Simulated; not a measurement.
# Pb2Ga4O8, r2SCAN: a self-consistent calculation at fixed positions

Program: an electronic-structure code (development build), plane waves with its own PAW datasets. The cell is strained, with displaced atoms. It was generated, and needn't be a real material.

## Input

Lengths are in Å, energies in eV and positions fractional. Keys for the starting density, mixing and convergence are left out.

```yaml
crystal:
  lattice:
    - [2.761107, 0.001776, 4.412495]
    - [-0.000536, 8.28698, 0.00367]
    - [-2.442898, 0.002112, 4.41123]
  atoms:
    - { symbol: Pb, position: [0.054969, 0.252714, 0.989496] }
    - { symbol: Pb, position: [0.939238, 0.754822, 0.039859] }
    - { symbol: Ga, position: [0.34807, 0.05203, 0.36972] }
    - { symbol: Ga, position: [0.651492, 0.950109, 0.710801] }
    - { symbol: Ga, position: [0.657749, 0.557503, 0.715484] }
    - { symbol: Ga, position: [0.348793, 0.449878, 0.353304] }
    - { symbol: O, position: [0.361061, 0.066677, 0.006771] }
    - { symbol: O, position: [0.357482, 0.439031, 0.003507] }
    - { symbol: O, position: [0.995438, 0.990405, 0.658955] }
    - { symbol: O, position: [0.017417, 0.500399, 0.666229] }
    - { symbol: O, position: [0.65885, 0.840512, 0.331914] }
    - { symbol: O, position: [0.662868, 0.572131, 0.362797] }
    - { symbol: O, position: [0.624078, 0.756002, 0.858675] }
    - { symbol: O, position: [0.393069, 0.233626, 0.488623] }
kpoints:
  mp_grid: { grid: [4, 2, 4], shift: [0.0, 0.0, 0.0] }
magnetization:
  spin_polarized: false
scf:
  occupations: { method: cold, width: 0.1229 }
  lower_state_search: "off"
hamiltonian:
  pseudopotentials: { kind: paw }
  xc: r2scan
basis:
  ecutwfc: 500
```

## Result

- Free energy: -43548.2455 eV per cell, -3110.5890 eV per atom (its zero depends on the PAW datasets)
- Energy extrapolated to zero smearing: -43548.2455 eV per cell
- Valence electrons: 128
- k-points at the start of the run: 20
- Spin: not polarised

Electrons near each atom are the smooth valence density's integral over a sphere (radii in Å: Pb 1.40, Ga 1.40, O 0.95). The spheres may overlap, only waves up to 11 Å⁻¹ are summed, and the values aren't ionic charges.

| Atom | Electrons |
|---|---|
| Pb 1 | 11.96 |
| Pb 2 | 13.09 |
| Ga 3 | 13.64 |
| Ga 4 | 13.69 |
| Ga 5 | 13.80 |
| Ga 6 | 13.49 |
| O 7 | 5.83 |
| O 8 | 5.86 |
| O 9 | 5.87 |
| O 10 | 5.83 |
| O 11 | 6.00 |
| O 12 | 5.82 |
| O 13 | 5.92 |
| O 14 | 5.86 |

Long-wave Fourier components of the smooth valence density, as the integral over the cell of the density times exp(-iG·r), in electrons:

| h k l | d, Å | Re | Im |
|---|---|---|---|
| 0 1 0 | 8.287 | -1.13 | 3.86 |
| 1 0 0 | 4.553 | -15.0 | 1.29 |
| 1 0 1 | 4.412 | -2.72 | 7.14 |
| 0 0 1 | 4.411 | -1.54 | 6.59 |
| 0 2 0 | 4.144 | 21.5 | 0.24 |
| 1 1 0 | 3.991 | -32.7 | -1.37 |
| 1 -1 0 | 3.990 | 32.9 | -0.46 |
| 1 1 1 | 3.896 | 7.07 | -1.74 |
| 0 1 1 | 3.895 | -7.85 | 4.60 |
| 1 -1 1 | 3.893 | -9.42 | 3.17 |
| 0 1 -1 | 3.893 | 7.99 | 1.28 |
| 1 2 0 | 3.065 | -20.1 | -3.49 |
| 1 -2 0 | 3.064 | -18.0 | -7.00 |
| 1 2 1 | 3.022 | -34.9 | 5.11 |

This state isn't known to be the ground state.
